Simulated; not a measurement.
# Al2LuGe2Ag2Pb2Cu2, r2SCAN +U: a self-consistent calculation at fixed positions

Program: an electronic-structure code (development build), plane waves with its own PAW datasets. The cell is a stack of two films. It was generated, and needn't be a real material.

## Input

Lengths are in Å, energies in eV and positions fractional. Keys for the starting density, mixing and convergence are left out.

```yaml
crystal:
  lattice:
    - [4.36001, -0.105991, 0.037691]
    - [-2.088212, -3.673151, -0.078968]
    - [0.141894, 0.261358, 16.126312]
  atoms:
    - { symbol: Al, position: [0.114361, 0.414823, 0.201066] }
    - { symbol: Al, position: [0.781413, 0.724921, 0.090513] }
    - { symbol: Lu, position: [0.421186, 0.062431, 0.346213] }
    - { symbol: Ge, position: [0.084778, 0.391368, 0.052288] }
    - { symbol: Ge, position: [0.794991, 0.718153, 0.25282] }
    - { symbol: Ag, position: [0.880822, 0.195251, 0.625292] }
    - { symbol: Ag, position: [0.18477, 0.823937, 0.928051] }
    - { symbol: Pb, position: [0.944046, 0.236683, 0.931472] }
    - { symbol: Pb, position: [0.214119, 0.878049, 0.65069] }
    - { symbol: Cu, position: [0.532074, 0.541839, 0.771252] }
    - { symbol: Cu, position: [0.620285, 0.563584, 0.492602] }
kpoints:
  mp_grid: { grid: [5, 5, 2], shift: [0.0, 0.0, 0.0] }
magnetization:
  spin_polarized: false
scf:
  occupations: { method: fermi_dirac }
  lower_state_search: "off"
hamiltonian:
  pseudopotentials: { kind: paw }
  xc: r2scan
  hubbard:
    projectors: all-electron-ortho-atomic
    sites: [{ species: Cu, l: d, u_eff: 6.13 }]
basis:
  ecutwfc: 500
```

## Result

- Free energy: -76729.9859 eV per cell, -6975.4533 eV per atom (its zero depends on the PAW datasets)
- Energy extrapolated to zero smearing: -76729.8954 eV per cell
- Valence electrons: 163
- k-points at the start of the run: 26
- Spin: not polarised

Electrons near each atom are the smooth valence density's integral over a sphere (radii in Å: Al 1.40, Lu 1.40, Ge 1.40, Ag 1.40, Pb 1.40, Cu 1.40). The spheres may overlap, only waves up to 11 Å⁻¹ are summed, and the values aren't ionic charges.

| Atom | Electrons |
|---|---|
| Al 1 | 2.10 |
| Al 2 | 2.10 |
| Lu 3 | 22.66 |
| Ge 4 | 13.97 |
| Ge 5 | 13.21 |
| Ag 6 | 18.28 |
| Ag 7 | 18.65 |
| Pb 8 | 12.98 |
| Pb 9 | 12.22 |
| Cu 10 | 18.03 |
| Cu 11 | 18.11 |

Eigenvalues of the Hubbard occupation matrices (for one spin):

- Cu 10 3d: 0.99 0.99 1.00 1.00 1.00
- Cu 11 3d: 0.99 0.99 0.99 0.99 1.00

Long-wave Fourier components of the smooth valence density, as its integral over the cell times exp(-iG·r), in electrons:

| h k l | d, Å | Re | Im |
|---|---|---|---|
| 0 0 1 | 16.118 | -6.16 | 13.3 |
| 0 0 2 | 8.059 | 3.80 | 11.0 |
| 0 0 3 | 5.373 | 31.7 | 19.6 |
| 0 0 4 | 4.029 | 1.33 | 0.20 |
| 1 0 0 | 3.843 | -3.47 | 1.13 |
| 1 0 -1 | 3.738 | 29.4 | -28.3 |
| 1 0 1 | 3.737 | 35.7 | -13.6 |
| 0 1 0 | 3.721 | -5.45 | 3.79 |
| 1 -1 0 | 3.681 | 3.26 | -10.4 |
| 0 1 -1 | 3.652 | -7.68 | 13.1 |
| 1 -1 1 | 3.614 | -29.1 | 20.2 |
| 0 1 1 | 3.600 | -4.80 | -9.59 |
| 1 -1 -1 | 3.564 | 3.46 | 13.0 |
| 1 0 -2 | 3.469 | 8.59 | 21.5 |

This state isn't known to be the ground state.
